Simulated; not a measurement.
# NbCrF6, PBE +U: a self-consistent calculation at fixed positions

Program: an electronic-structure code (development build), plane waves with its own PAW datasets. The cell matches entry 4030623 of the Crystallography Open Database, at 1.038 times its volume per atom.

## Input

Lengths are in Å, energies in eV and positions fractional. Keys for the starting density, mixing and convergence are left out.

```yaml
crystal:
  lattice:
    - [-2.80494623, 2.80494623, 4.27966689]
    - [2.80494623, -2.80494623, 4.27966689]
    - [2.80494623, 2.80494623, -4.27966689]
  atoms:
    - { symbol: Nb, position: [0.0, 0.0, 0.0] }
    - { symbol: Cr, position: [0.5, 0.5, 0.0] }
    - { symbol: F, position: [0.244, 0.244, 0.488] }
    - { symbol: F, position: [0.244, 0.756, 0.0] }
    - { symbol: F, position: [0.756, 0.756, 0.512] }
    - { symbol: F, position: [0.756, 0.244, 0.0] }
    - { symbol: F, position: [0.216, 0.216, 0.0] }
    - { symbol: F, position: [0.784, 0.784, 0.0] }
kpoints:
  mp_grid: { grid: [4, 4, 5], shift: [0.5, 0.5, 0.5] }
magnetization:
  spin_polarized: true
scf:
  occupations: { method: fermi_dirac }
hamiltonian:
  pseudopotentials: { kind: paw }
  xc: pbe
  hubbard:
    projectors: all-electron-ortho-atomic
    sites: [{ species: Cr, l: d, u_eff: 4.34 }]
basis:
  ecutwfc: 420
```

## Result

- Free energy: -12783.5467 eV per cell, -1597.9433 eV per atom (its zero depends on the PAW datasets)
- Energy extrapolated to zero smearing: -12783.4993 eV per cell
- Valence electrons: 69
- k-points at the start of the run: 26
- Spin: collinear
- Total spin moment of the cell: about 3.2 μB

Electrons near each atom are the smooth valence density's integral over a sphere (radii in Å: Nb 1.40, Cr 1.40, F 0.96). The spheres may overlap, only waves up to 11 Å⁻¹ are summed, and the values aren't ionic charges. The spin moments are the program's own, from other spheres that don't overlap.

| Atom | Electrons | Spin moment, μB |
|---|---|---|
| Nb 1 | 12.54 | -0.36 |
| Cr 2 | 13.12 | 3.21 |
| F 3 | 6.79 | -0.03 |
| F 4 | 6.79 | -0.03 |
| F 5 | 6.79 | -0.03 |
| F 6 | 6.79 | -0.03 |
| F 7 | 6.78 | 0.02 |
| F 8 | 6.78 | 0.02 |

Eigenvalues of the Hubbard occupation matrices (spin up; spin down):

- Cr 2 3d: 0.22 0.97 0.98 0.99 0.99; 0.02 0.02 0.05 0.05 0.10

Long-wave Fourier components of the smooth valence density, as its integral over the cell times exp(-iG·r), in electrons:

| h k l | d, Å | Re | Im |
|---|---|---|---|
| 0 1 0 | 4.692 | 1.62 | 0.00 |
| 0 1 -1 | 4.692 | 1.62 | 0.00 |
| 1 0 0 | 4.692 | 1.62 | 0.00 |
| 1 0 -1 | 4.692 | 1.62 | 0.00 |
| 1 1 -1 | 4.280 | 33.5 | 0.00 |
| 0 0 1 | 3.967 | 31.4 | 0.00 |
| 1 -1 0 | 3.967 | 31.4 | 0.00 |
| 0 2 -1 | 2.909 | 5.82 | 0.00 |
| 1 1 0 | 2.909 | 5.82 | 0.00 |
| 1 1 -2 | 2.909 | 5.82 | 0.00 |
| 2 0 -1 | 2.909 | 5.82 | 0.00 |
| 1 -1 1 | 2.805 | 4.64 | 0.00 |
| 1 -1 -1 | 2.805 | 4.64 | 0.00 |
| 1 2 -2 | 2.543 | -7.93 | 0.00 |

This state isn't known to be the ground state.
